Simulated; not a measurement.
# Zr4Ru8, r2SCAN: a self-consistent calculation at fixed positions

Program: an electronic-structure code (development build), plane waves with its own PAW datasets. The cell is a known structure type with other elements put in, at an estimated volume. It was generated, and needn't be a real material.

## Input

Lengths are in Å, energies in eV and positions fractional. Keys for the starting density, mixing and convergence are left out.

```yaml
crystal:
  lattice:
    - [5.230193, 0.0, 0.0]
    - [-2.615096, 4.52948, 0.0]
    - [0.0, 0.0, 8.542682]
  atoms:
    - { symbol: Zr, position: [0.3333, 0.6667, 0.058] }
    - { symbol: Zr, position: [0.6666, 0.3333, 0.558] }
    - { symbol: Zr, position: [0.3333, 0.6667, 0.442] }
    - { symbol: Zr, position: [0.6667, 0.3334, 0.942] }
    - { symbol: Ru, position: [0.833, 0.666, 0.25] }
    - { symbol: Ru, position: [0.167, 0.833, 0.75] }
    - { symbol: Ru, position: [0.334, 0.167, 0.25] }
    - { symbol: Ru, position: [0.167, 0.334, 0.75] }
    - { symbol: Ru, position: [0.833, 0.167, 0.25] }
    - { symbol: Ru, position: [0.666, 0.833, 0.75] }
    - { symbol: Ru, position: [0.0, 0.0, 0.0] }
    - { symbol: Ru, position: [0.0, 0.0, 0.5] }
kpoints:
  mp_grid: { grid: [4, 4, 2], shift: [0.0, 0.0, 0.0] }
magnetization:
  spin_polarized: false
scf:
  occupations: { method: fermi_dirac }
  lower_state_search: "off"
hamiltonian:
  pseudopotentials: { kind: paw }
  xc: r2scan
basis:
  ecutwfc: 500
```

## Result

- Free energy: -63910.4119 eV per cell, -5325.8677 eV per atom (its zero depends on the PAW datasets)
- Energy extrapolated to zero smearing: -63910.1910 eV per cell
- Valence electrons: 176
- k-points at the start of the run: 14
- Spin: not polarised

Electrons near each atom are the smooth valence density's integral over a sphere (radii in Å: Zr 1.40, Ru 1.40). The spheres may overlap, only waves up to 11 Å⁻¹ are summed, and the values aren't ionic charges.

| Atom | Electrons |
|---|---|
| Zr 1 | 9.93 |
| Zr 2 | 9.93 |
| Zr 3 | 9.93 |
| Zr 4 | 9.93 |
| Ru 5 | 15.35 |
| Ru 6 | 15.34 |
| Ru 7 | 15.35 |
| Ru 8 | 15.35 |
| Ru 9 | 15.34 |
| Ru 10 | 15.35 |
| Ru 11 | 15.35 |
| Ru 12 | 15.35 |

Long-wave Fourier components of the smooth valence density, as its integral over the cell times exp(-iG·r), in electrons:

| h k l | d, Å | Re | Im |
|---|---|---|---|
| 1 0 0 | 4.529 | 20.9 | 0.00 |
| 0 1 0 | 4.529 | 20.9 | 0.00 |
| 1 -1 0 | 4.529 | 20.9 | -0.01 |
| 0 0 2 | 4.271 | -25.0 | 0.00 |
| 1 0 1 | 4.002 | 11.1 | 0.00 |
| 1 0 -1 | 4.002 | -11.1 | 0.00 |
| 0 1 1 | 4.002 | -11.1 | 0.00 |
| 0 1 -1 | 4.002 | 11.1 | 0.00 |
| 1 -1 1 | 4.002 | -11.1 | 0.00 |
| 1 -1 -1 | 4.002 | 11.1 | 0.00 |
| 1 0 2 | 3.107 | 1.08 | 0.00 |
| 1 0 -2 | 3.107 | 1.09 | 0.00 |
| 0 1 2 | 3.107 | 1.08 | 0.00 |
| 0 1 -2 | 3.107 | 1.09 | 0.00 |

This state isn't known to be the ground state.
